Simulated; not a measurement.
# F12Ag2Pd2, PBEsol: a self-consistent calculation at fixed positions

Program: an electronic-structure code (development build), plane waves with its own PAW datasets. The cell is strained, with displaced atoms. It was generated, and needn't be a real material.

## Input

Lengths are in Å, energies in eV and positions fractional. Keys for the starting density, mixing and convergence are left out.

```yaml
crystal:
  lattice:
    - [2.404698, 4.432972, -0.020589]
    - [-5.075721, 0.037131, 0.135744]
    - [-2.540774, -1.187591, 9.806643]
  atoms:
    - { symbol: F, position: [0.374119, 0.960497, 0.133773] }
    - { symbol: F, position: [0.608947, 0.070054, 0.860389] }
    - { symbol: F, position: [0.028149, 0.487552, 0.357575] }
    - { symbol: F, position: [0.971605, 0.529321, 0.624186] }
    - { symbol: Ag, position: [0.496939, 0.484545, 0.498089] }
    - { symbol: F, position: [0.747158, 0.894077, 0.351464] }
    - { symbol: F, position: [0.235625, 0.13221, 0.627554] }
    - { symbol: Ag, position: [0.018053, 0.999294, 0.010584] }
    - { symbol: F, position: [0.416422, 0.173256, 0.364425] }
    - { symbol: F, position: [0.574683, 0.824855, 0.642783] }
    - { symbol: F, position: [0.004886, 0.261118, 0.145617] }
    - { symbol: F, position: [0.015399, 0.750293, 0.867526] }
    - { symbol: F, position: [0.640582, 0.529676, 0.147694] }
    - { symbol: F, position: [0.341055, 0.450704, 0.860377] }
    - { symbol: Pd, position: [0.683786, 0.202049, 0.262088] }
    - { symbol: Pd, position: [0.301655, 0.796864, 0.751804] }
kpoints:
  mp_grid: { grid: [4, 4, 2], shift: [0.5, 0.5, 0.0] }
magnetization:
  spin_polarized: false
scf:
  occupations: { method: fermi_dirac, width: 0.0652 }
  lower_state_search: "off"
hamiltonian:
  pseudopotentials: { kind: paw }
  xc: pbesol
basis:
  ecutwfc: 420
```

## Result

- Free energy: -38447.3245 eV per cell, -2402.9578 eV per atom (its zero depends on the PAW datasets)
- Energy extrapolated to zero smearing: -38447.2349 eV per cell
- Valence electrons: 158
- k-points at the start of the run: 16
- Spin: not polarised

Electrons near each atom are the smooth valence density's integral over a sphere (radii in Å: F 0.96, Ag 1.40, Pd 1.40). The spheres may overlap, only waves up to 11 Å⁻¹ are summed, and the values aren't ionic charges.

| Atom | Electrons |
|---|---|
| F 1 | 6.68 |
| F 2 | 6.63 |
| F 3 | 6.63 |
| F 4 | 6.59 |
| Ag 5 | 17.87 |
| F 6 | 6.81 |
| F 7 | 6.68 |
| Ag 8 | 17.84 |
| F 9 | 6.71 |
| F 10 | 6.64 |
| F 11 | 6.60 |
| F 12 | 6.64 |
| F 13 | 6.70 |
| F 14 | 6.65 |
| Pd 15 | 18.75 |
| Pd 16 | 18.01 |

Long-wave Fourier components of the smooth valence density, as its integral over the cell times exp(-iG·r), in electrons:

| h k l | d, Å | Re | Im |
|---|---|---|---|
| 0 0 1 | 9.747 | -1.67 | -2.65 |
| 0 0 2 | 4.873 | -10.4 | 0.67 |
| 1 0 0 | 4.422 | -12.5 | -4.47 |
| 0 1 0 | 4.395 | 9.77 | -3.30 |
| 0 1 1 | 4.336 | -5.29 | 1.75 |
| 1 -1 -1 | 4.296 | 3.39 | 0.00 |
| 1 0 -1 | 4.210 | -4.42 | -2.95 |
| 1 -1 0 | 4.151 | -3.07 | -5.20 |
| 1 0 1 | 3.865 | 54.5 | -3.17 |
| 1 -1 -2 | 3.743 | 53.6 | 1.33 |
| 0 1 -1 | 3.742 | 58.5 | 2.95 |
| 0 1 2 | 3.636 | -6.76 | -2.37 |
| 1 0 -2 | 3.477 | 13.9 | 0.22 |
| 1 -1 1 | 3.472 | -1.46 | -2.61 |

This state isn't known to be the ground state.
